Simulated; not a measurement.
# AgSbN, a composed functional: a self-consistent calculation at fixed positions

Program: an electronic-structure code (development build), plane waves with its own PAW datasets. The cell is a known structure type with other elements put in, then strained and with its atoms displaced. It was generated, and needn't be a real material.

## Input

Lengths are in Å, energies in eV and positions fractional. Keys for the starting density, mixing and convergence are left out.

```yaml
crystal:
  lattice:
    - [-0.061085, 2.80683, 2.866749]
    - [2.724058, -0.013599, 2.819262]
    - [2.692724, 2.728009, 0.017735]
  atoms:
    - { symbol: Ag, position: [0.461957, 0.545971, 0.513151] }
    - { symbol: Sb, position: [0.976133, 0.041564, 0.969521] }
    - { symbol: "N", position: [0.30091, 0.225414, 0.19196] }
kpoints:
  mp_grid: { grid: [3, 3, 4], shift: [0, 0, 0] }
magnetization:
  spin_polarized: false
scf:
  occupations: { method: fermi_dirac }
hamiltonian:
  pseudopotentials: { kind: paw }
  xc: { exchange: pbesol, correlation: pbesol, exx: { coeff: 0.254 } }
basis:
  ecutwfc: 420
```

## Result

The hybrid ran on the mesh above. Its free energy and density were then corrected to a 6×6×6 mesh, by adding the change that a PBEsol run showed between the two meshes.

- Free energy: -14353.7261 eV per cell, -4784.5754 eV per atom (its zero depends on the PAW datasets)
- Valence electrons: 39
- k-points at the start of the run: 19
- Spin: not polarised

Electrons near each atom are the smooth valence density's integral over a sphere (radii in Å: Ag 1.40, Sb 1.40, N 1.02). The spheres may overlap, only waves up to 11 Å⁻¹ are summed, and the values aren't ionic charges.

| Atom | Electrons |
|---|---|
| Ag 1 | 18.49 |
| Sb 2 | 13.22 |
| N 3 | 4.75 |

Long-wave Fourier components of the smooth valence density, as its integral over the cell times exp(-iG·r), in electrons:

| h k l | d, Å | Re | Im |
|---|---|---|---|
| 1 0 0 | 3.284 | -4.79 | -5.21 |
| 0 1 0 | 3.212 | -3.17 | -2.12 |
| 1 1 1 | 3.188 | -4.51 | 5.97 |
| 0 0 1 | 3.162 | -2.78 | -0.43 |
| 1 1 0 | 2.833 | 17.3 | -1.03 |
| 1 0 1 | 2.772 | 16.4 | 4.46 |
| 0 1 1 | 2.738 | 16.4 | -6.32 |
| 2 1 1 | 2.005 | 16.1 | 1.99 |
| 1 -1 0 | 1.981 | 14.2 | 5.57 |
| 1 0 -1 | 1.979 | 15.1 | 1.13 |
| 0 1 -1 | 1.959 | 15.1 | -4.56 |
| 1 2 1 | 1.959 | 14.9 | -3.69 |
| 1 1 2 | 1.916 | 14.6 | 0.78 |
| 2 1 0 | 1.721 | -1.00 | 0.20 |

This state isn't known to be the ground state.
